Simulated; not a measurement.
# Ag4I4, r2SCAN: a self-consistent calculation at fixed positions

Program: an electronic-structure code (development build), plane waves with its own PAW datasets. The cell is strained, with displaced atoms. It was generated, and needn't be a real material.

## Input

Lengths are in Å, energies in eV and positions fractional. Keys for the starting density, mixing and convergence are left out.

```yaml
crystal:
  lattice:
    - [-3.335605, 3.371313, 6.603638]
    - [3.353512, -3.342566, 6.598218]
    - [3.253573, 3.265954, 0.011664]
  atoms:
    - { symbol: Ag, position: [1.0e-05, 0.029258, 0.98952] }
    - { symbol: Ag, position: [0.028295, 0.482269, 0.529963] }
    - { symbol: Ag, position: [0.476944, 0.013057, 0.511457] }
    - { symbol: Ag, position: [0.465949, 0.478899, 0.97088] }
    - { symbol: I, position: [0.164756, 0.124879, 0.512178] }
    - { symbol: I, position: [0.160485, 0.654445, 0.024757] }
    - { symbol: I, position: [0.628353, 0.099918, 0.076067] }
    - { symbol: I, position: [0.648553, 0.603468, 0.466244] }
kpoints:
  mp_grid: { grid: [3, 3, 4], shift: [0.5, 0.0, 0.5] }
magnetization:
  spin_polarized: false
scf:
  occupations: { method: fermi_dirac, width: 0.1041 }
  lower_state_search: "off"
hamiltonian:
  pseudopotentials: { kind: paw }
  xc: r2scan
basis:
  ecutwfc: 500
```

## Result

- Free energy: -60529.0091 eV per cell, -7566.1261 eV per atom (its zero depends on the PAW datasets)
- Energy extrapolated to zero smearing: -60529.0091 eV per cell
- Valence electrons: 144
- k-points at the start of the run: 18
- Spin: not polarised

Electrons near each atom are the smooth valence density's integral over a sphere (radii in Å: Ag 1.40, I 1.40). The spheres may overlap, only waves up to 11 Å⁻¹ are summed, and the values aren't ionic charges.

| Atom | Electrons |
|---|---|
| Ag 1 | 17.93 |
| Ag 2 | 17.90 |
| Ag 3 | 18.19 |
| Ag 4 | 18.04 |
| I 5 | 15.24 |
| I 6 | 15.18 |
| I 7 | 15.15 |
| I 8 | 15.07 |

Long-wave Fourier components of the smooth valence density, as the integral over the cell of the density times exp(-iG·r), in electrons:

| h k l | d, Å | Re | Im |
|---|---|---|---|
| 1 0 0 | 7.703 | -3.52 | -12.2 |
| 0 1 0 | 7.695 | 2.23 | -6.79 |
| 1 1 0 | 6.601 | -1.22 | 1.83 |
| 1 -1 0 | 4.739 | 0.04 | 0.93 |
| 0 0 1 | 4.610 | -1.30 | -2.03 |
| 2 1 0 | 3.993 | 4.91 | -8.03 |
| 1 2 0 | 3.990 | -8.60 | 0.77 |
| 1 0 1 | 3.966 | 7.28 | 5.05 |
| 0 1 -1 | 3.955 | 1.35 | 7.41 |
| 0 1 1 | 3.954 | 4.15 | -0.95 |
| 1 0 -1 | 3.945 | -5.93 | -4.90 |
| 2 0 0 | 3.852 | 40.5 | -40.1 |
| 0 2 0 | 3.847 | 59.1 | -47.2 |
| 1 1 1 | 3.788 | 67.4 | 46.4 |

This state isn't known to be the ground state.
